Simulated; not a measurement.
# Cs2O4, r2SCAN: a self-consistent calculation at fixed positions

Program: an electronic-structure code (development build), plane waves with its own PAW datasets. The cell is strained, with displaced atoms. It was generated, and needn't be a real material.

## Input

Lengths are in Å, energies in eV and positions fractional. Keys for the starting density, mixing and convergence are left out.

```yaml
crystal:
  lattice:
    - [-2.128818, 6.358469, 3.64182]
    - [4.480059, 0.049818, 0.044446]
    - [2.228454, 2.221833, -3.768146]
  atoms:
    - { symbol: Cs, position: [0.998755, 0.010472, 0.975155] }
    - { symbol: Cs, position: [0.505772, 0.012832, 0.497411] }
    - { symbol: O, position: [0.198173, 0.416399, 0.382205] }
    - { symbol: O, position: [0.719877, 0.420507, 0.848591] }
    - { symbol: O, position: [0.280667, 0.569498, 0.127612] }
    - { symbol: O, position: [0.783864, 0.568287, 0.625574] }
kpoints:
  mp_grid: { grid: [3, 5, 4], shift: [0.0, 0.0, 0.0] }
magnetization:
  spin_polarized: false
scf:
  occupations: { method: gaussian, width: 0.1528 }
  lower_state_search: "off"
hamiltonian:
  pseudopotentials: { kind: paw }
  xc: r2scan
basis:
  ecutwfc: 500
```

## Result

- Free energy: -13638.4891 eV per cell, -2273.0815 eV per atom (its zero depends on the PAW datasets)
- Energy extrapolated to zero smearing: -13638.4007 eV per cell
- Valence electrons: 42
- k-points at the start of the run: 31
- Spin: not polarised

Electrons near each atom are the smooth valence density's integral over a sphere (radii in Å: Cs 1.40, O 0.95). The spheres may overlap, only waves up to 11 Å⁻¹ are summed, and the values aren't ionic charges.

| Atom | Electrons |
|---|---|
| Cs 1 | 6.70 |
| Cs 2 | 6.69 |
| O 3 | 5.92 |
| O 4 | 6.54 |
| O 5 | 5.92 |
| O 6 | 6.54 |

Long-wave Fourier components of the smooth valence density, as its integral over the cell times exp(-iG·r), in electrons:

| h k l | d, Å | Re | Im |
|---|---|---|---|
| 1 0 0 | 7.358 | 0.90 | 0.36 |
| 0 0 1 | 4.381 | -0.91 | 1.27 |
| 0 1 0 | 3.881 | -8.69 | -1.36 |
| 0 1 1 | 3.868 | 0.99 | 0.66 |
| 1 -1 0 | 3.834 | -0.67 | 0.36 |
| 1 -1 -1 | 3.813 | -8.29 | 0.46 |
| 1 0 1 | 3.771 | -8.36 | -0.27 |
| 1 0 -1 | 3.757 | 19.0 | -0.95 |
| 2 0 0 | 3.679 | -8.89 | -1.15 |
| 1 1 0 | 3.136 | -0.54 | -0.19 |
| 1 1 1 | 3.134 | 24.3 | 1.64 |
| 2 -1 0 | 3.062 | 23.8 | 0.54 |
| 2 -1 -1 | 3.048 | -1.66 | -1.30 |
| 2 0 1 | 2.823 | -0.39 | 0.63 |

This state isn't known to be the ground state.
